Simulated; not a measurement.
# Rb4Ga4H8, r2SCAN: a self-consistent calculation at fixed positions

Program: an electronic-structure code (development build), plane waves with its own PAW datasets. The cell is strained, with displaced atoms. It was generated, and needn't be a real material.

## Input

Lengths are in Å, energies in eV and positions fractional. Keys for the starting density, mixing and convergence are left out.

```yaml
crystal:
  lattice:
    - [7.52267, -0.006778, 0.000519]
    - [-0.004078, 4.456428, 0.007784]
    - [0.000665, 0.016572, 9.631105]
  atoms:
    - { symbol: Rb, position: [0.389979, 0.294033, 0.178964] }
    - { symbol: Rb, position: [0.134248, 0.737563, 0.665978] }
    - { symbol: Rb, position: [0.883345, 0.251408, 0.335674] }
    - { symbol: Rb, position: [0.60908, 0.779896, 0.825058] }
    - { symbol: Ga, position: [0.455512, 0.26235, 0.542656] }
    - { symbol: Ga, position: [0.055385, 0.765839, 0.050577] }
    - { symbol: Ga, position: [0.958753, 0.253208, 0.941606] }
    - { symbol: Ga, position: [0.556073, 0.657305, 0.464277] }
    - { symbol: H, position: [0.195195, 0.219314, 0.484479] }
    - { symbol: H, position: [0.307097, 0.751879, 0.988008] }
    - { symbol: H, position: [0.733135, 0.239338, 0.031668] }
    - { symbol: H, position: [0.761837, 0.769182, 0.507899] }
    - { symbol: H, position: [0.09303, 0.758097, 0.22827] }
    - { symbol: H, position: [0.402693, 0.226128, 0.704543] }
    - { symbol: H, position: [0.610816, 0.769916, 0.319184] }
    - { symbol: H, position: [0.881541, 0.260593, 0.774392] }
kpoints:
  mp_grid: { grid: [3, 4, 2], shift: [0.0, 0.5, 0.5] }
magnetization:
  spin_polarized: false
scf:
  occupations: { method: cold, width: 0.0139 }
  lower_state_search: "off"
hamiltonian:
  pseudopotentials: { kind: paw }
  xc: r2scan
basis:
  ecutwfc: 500
```

## Result

- Free energy: -28402.8491 eV per cell, -1775.1781 eV per atom (its zero depends on the PAW datasets)
- Energy extrapolated to zero smearing: -28402.8491 eV per cell
- Valence electrons: 96
- k-points at the start of the run: 12
- Spin: not polarised

Electrons near each atom are the smooth valence density's integral over a sphere (radii in Å: Rb 1.40, Ga 1.40, H 0.66). The spheres may overlap, only waves up to 11 Å⁻¹ are summed, and the values aren't ionic charges.

| Atom | Electrons |
|---|---|
| Rb 1 | 7.45 |
| Rb 2 | 7.47 |
| Rb 3 | 7.48 |
| Rb 4 | 7.47 |
| Ga 5 | 12.41 |
| Ga 6 | 12.05 |
| Ga 7 | 12.09 |
| Ga 8 | 12.65 |
| H 9 | 0.60 |
| H 10 | 0.61 |
| H 11 | 0.61 |
| H 12 | 0.66 |
| H 13 | 0.64 |
| H 14 | 0.68 |
| H 15 | 0.70 |
| H 16 | 0.64 |

Long-wave Fourier components of the smooth valence density, as its integral over the cell times exp(-iG·r), in electrons:

| h k l | d, Å | Re | Im |
|---|---|---|---|
| 0 0 1 | 9.631 | -2.18 | 0.93 |
| 1 0 0 | 7.523 | -1.07 | -0.56 |
| 1 0 1 | 5.929 | 32.6 | -2.08 |
| 1 0 -1 | 5.928 | 32.5 | -1.02 |
| 0 0 2 | 4.816 | 23.7 | 0.38 |
| 0 1 0 | 4.456 | -6.34 | -1.64 |
| 1 0 2 | 4.056 | -20.8 | 2.31 |
| 1 0 -2 | 4.056 | 19.0 | -1.72 |
| 0 1 1 | 4.050 | 1.95 | 4.32 |
| 0 1 -1 | 4.039 | 11.8 | -0.81 |
| 1 -1 0 | 3.837 | 5.31 | -0.89 |
| 1 1 0 | 3.831 | 7.96 | 0.17 |
| 2 0 0 | 3.761 | 32.7 | -2.67 |
| 1 -1 -1 | 3.568 | -9.68 | 6.74 |

This state isn't known to be the ground state.
